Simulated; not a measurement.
# Tl3Lu, a composed functional: a self-consistent calculation at fixed positions

Program: an electronic-structure code (development build), plane waves with its own PAW datasets. The cell is a known structure type with other elements put in, at an estimated volume. It was generated, and needn't be a real material.

## Input

Lengths are in Å, energies in eV and positions fractional. Keys for the starting density, mixing and convergence are left out.

```yaml
crystal:
  lattice:
    - [4.732348, 0.0, 0.0]
    - [0.0, 4.732348, 0.0]
    - [0.0, 0.0, 4.732348]
  atoms:
    - { symbol: Tl, position: [0.0, 0.5, 0.5] }
    - { symbol: Tl, position: [0.5, 0.0, 0.5] }
    - { symbol: Tl, position: [0.5, 0.5, 0.0] }
    - { symbol: Lu, position: [0.0, 0.0, 0.0] }
kpoints:
  mp_grid: { grid: [2, 2, 2], shift: [0, 0, 0] }
magnetization:
  spin_polarized: false
scf:
  occupations: { method: fermi_dirac }
hamiltonian:
  pseudopotentials: { kind: paw }
  xc: { exchange: pbesol, correlation: pbesol, exx: { coeff: 0.116 } }
basis:
  ecutwfc: 420
```

## Result

The hybrid ran on the mesh above. Its free energy and density were then corrected to a 4×4×4 mesh, by adding the change that a PBEsol run showed between the two meshes.

- Free energy: -48571.6092 eV per cell, -12142.9023 eV per atom (its zero depends on the PAW datasets)
- Valence electrons: 64
- k-points at the start of the run: 4
- Spin: not polarised

Electrons near each atom are the smooth valence density's integral over a sphere (radii in Å: Tl 1.40, Lu 1.40). The spheres may overlap, only waves up to 11 Å⁻¹ are summed, and the values aren't ionic charges.

| Atom | Electrons |
|---|---|
| Tl 1 | 11.32 |
| Tl 2 | 11.32 |
| Tl 3 | 11.32 |
| Lu 4 | 22.72 |

Long-wave Fourier components of the smooth valence density, as its integral over the cell times exp(-iG·r), in electrons:

| h k l | d, Å | Re | Im |
|---|---|---|---|
| 0 0 1 | 4.732 | 11.1 | 0.00 |
| 0 1 0 | 4.732 | 11.1 | 0.00 |
| 1 0 0 | 4.732 | 11.1 | 0.00 |
| 0 1 1 | 3.346 | 10.3 | 0.00 |
| 0 1 -1 | 3.346 | 10.3 | 0.00 |
| 1 0 1 | 3.346 | 10.3 | 0.00 |
| 1 0 -1 | 3.346 | 10.3 | 0.00 |
| 1 1 0 | 3.346 | 10.3 | 0.00 |
| 1 -1 0 | 3.346 | 10.3 | 0.00 |
| 1 1 1 | 2.732 | 34.6 | 0.00 |
| 1 1 -1 | 2.732 | 34.6 | 0.00 |
| 1 -1 1 | 2.732 | 34.6 | 0.00 |
| 1 -1 -1 | 2.732 | 34.6 | 0.00 |
| 0 0 2 | 2.366 | 29.8 | 0.00 |

This state isn't known to be the ground state.
